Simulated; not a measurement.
# As2Ca3Cd2, PBE: a self-consistent calculation at fixed positions

Program: an electronic-structure code (development build), plane waves with its own PAW datasets. The system is an isolated atom, molecule or cluster in a periodic box.

## Input

Lengths are in Å, energies in eV and positions fractional. Keys for the starting density, mixing and convergence are left out.

```yaml
crystal:
  lattice:
    - [12.970735, 0.0, 0.0]
    - [0.0, 14.801507, 0.0]
    - [0.0, 0.0, 13.735871]
  atoms:
    - { symbol: As, position: [0.498150969, 0.545497827, 0.486044834] }
    - { symbol: Ca, position: [0.675684682, 0.426502004, 0.492718717] }
    - { symbol: Ca, position: [0.580400652, 0.550932014, 0.693750185] }
    - { symbol: Cd, position: [0.580454255, 0.523659932, 0.306249815] }
    - { symbol: Ca, position: [0.377392907, 0.415820236, 0.371042689] }
    - { symbol: As, position: [0.324315318, 0.284201316, 0.505923853] }
    - { symbol: Cd, position: [0.455765945, 0.715798684, 0.552433505] }
kpoints:
  mp_grid: { grid: [1, 1, 1], shift: [0.0, 0.0, 0.0] }
magnetization:
  spin_polarized: false
scf:
  occupations: { method: cold, width: 0.0214 }
  lower_state_search: "off"
hamiltonian:
  pseudopotentials: { kind: paw }
  xc: pbe
basis:
  ecutwfc: 420
```

## Result

- Free energy: -31665.5927 eV per cell, -4523.6561 eV per atom (its zero depends on the PAW datasets)
- Energy extrapolated to zero smearing: -31665.5901 eV per cell
- Valence electrons: 100
- k-points at the start of the run: 1
- Spin: not polarised

Electrons near each atom are the smooth valence density's integral over a sphere (radii in Å: As 1.40, Ca 1.40, Cd 1.40). The spheres may overlap, only waves up to 11 Å⁻¹ are summed, and the values aren't ionic charges.

| Atom | Electrons |
|---|---|
| As 1 | 14.03 |
| Ca 2 | 8.35 |
| Ca 3 | 8.30 |
| Cd 4 | 18.69 |
| Ca 5 | 8.43 |
| As 6 | 13.68 |
| Cd 7 | 18.64 |

Long-wave Fourier components of the smooth valence density, as its integral over the cell times exp(-iG·r), in electrons:

| h k l | d, Å | Re | Im |
|---|---|---|---|
| 0 1 0 | 14.802 | -66.6 | 5.62 |
| 0 0 1 | 13.736 | -74.3 | -11.0 |
| 1 0 0 | 12.971 | -76.6 | -3.01 |
| 0 1 1 | 10.068 | 35.4 | 13.2 |
| 0 1 -1 | 10.068 | 52.7 | -17.9 |
| 1 1 0 | 9.755 | 42.6 | -26.7 |
| 1 -1 0 | 9.755 | 62.6 | 4.25 |
| 1 0 1 | 9.431 | 58.3 | 18.2 |
| 1 0 -1 | 9.431 | 52.9 | 1.55 |
| 1 1 1 | 7.953 | -20.9 | 6.72 |
| 1 1 -1 | 7.953 | -32.5 | 25.3 |
| 1 -1 1 | 7.953 | -50.7 | -24.0 |
| 1 -1 -1 | 7.953 | -32.3 | 7.65 |
| 0 2 0 | 7.401 | 16.3 | -5.59 |

This state isn't known to be the ground state.
